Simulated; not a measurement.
# Bi2Pb2TeS3, a composed functional: a self-consistent calculation at fixed positions

Program: an electronic-structure code (development build), plane waves with its own PAW datasets. The cell is a crystal's, with a point defect. It was generated, and needn't be a real material.

## Input

Lengths are in Å, energies in eV and positions fractional. Keys for the starting density, mixing and convergence are left out.

```yaml
crystal:
  lattice:
    - [2.110207, 3.794716, 0.00064]
    - [-2.33367, 3.923733, -0.050105]
    - [0.201927, -0.11364, 17.010691]
  atoms:
    - { symbol: Bi, position: [0.004956, 0.984071, 0.190479] }
    - { symbol: Bi, position: [0.993463, 0.013755, 0.805799] }
    - { symbol: Pb, position: [0.343004, 0.321267, 0.600694] }
    - { symbol: Pb, position: [0.665561, 0.675274, 0.398748] }
    - { symbol: Te, position: [0.666309, 0.674773, 0.085551] }
    - { symbol: S, position: [0.314975, 0.356606, 0.294723] }
    - { symbol: S, position: [0.662541, 0.665915, 0.698014] }
    - { symbol: S, position: [0.015278, 0.972917, 0.504517] }
kpoints:
  mp_grid: { grid: [3, 3, 1], shift: [0, 0, 0] }
magnetization:
  spin_polarized: false
scf:
  occupations: { method: cold, width: 0.0202 }
hamiltonian:
  pseudopotentials: { kind: paw }
  xc:
    exchange: pbe
    correlation: pbe
    exx: { coeff: 0.431, omega: 0.117 }
basis:
  ecutwfc: 420
```

## Result

The hybrid ran on the mesh above. Its free energy and density were then corrected to a 5×5×1 mesh, by adding the change that a PBE run showed between the two meshes.

- Free energy: -58328.1562 eV per cell, -7291.0195 eV per atom (its zero depends on the PAW datasets)
- Valence electrons: 92
- k-points at the start of the run: 5
- Spin: not polarised

Electrons near each atom are the smooth valence density's integral over a sphere (radii in Å: Bi 1.40, Pb 1.40, Te 1.40, S 1.32). The spheres may overlap, only waves up to 11 Å⁻¹ are summed, and the values aren't ionic charges.

| Atom | Electrons |
|---|---|
| Bi 1 | 12.51 |
| Bi 2 | 12.45 |
| Pb 3 | 11.74 |
| Pb 4 | 11.72 |
| Te 5 | 14.02 |
| S 6 | 5.20 |
| S 7 | 5.14 |
| S 8 | 5.22 |

Long-wave Fourier components of the smooth valence density, as its integral over the cell times exp(-iG·r), in electrons:

| h k l | d, Å | Re | Im |
|---|---|---|---|
| 0 0 1 | 17.006 | -7.50 | -7.84 |
| 0 0 2 | 8.503 | -9.23 | -14.2 |
| 0 0 3 | 5.669 | -11.7 | -13.2 |
| 0 0 4 | 4.252 | -13.3 | -10.3 |
| 0 1 0 | 3.945 | 5.67 | 11.1 |
| 0 1 -1 | 3.866 | -4.24 | 4.53 |
| 1 1 0 | 3.854 | 3.76 | -8.79 |
| 0 1 1 | 3.821 | 17.1 | 11.3 |
| 1 1 -1 | 3.769 | 13.3 | -11.6 |
| 1 0 0 | 3.753 | 4.21 | 9.30 |
| 1 1 1 | 3.749 | -0.31 | -4.82 |
| 1 0 1 | 3.675 | 14.1 | 10.6 |
| 1 0 -1 | 3.655 | -0.39 | 5.89 |
| 0 1 -2 | 3.616 | -9.74 | 1.51 |

This state isn't known to be the ground state.
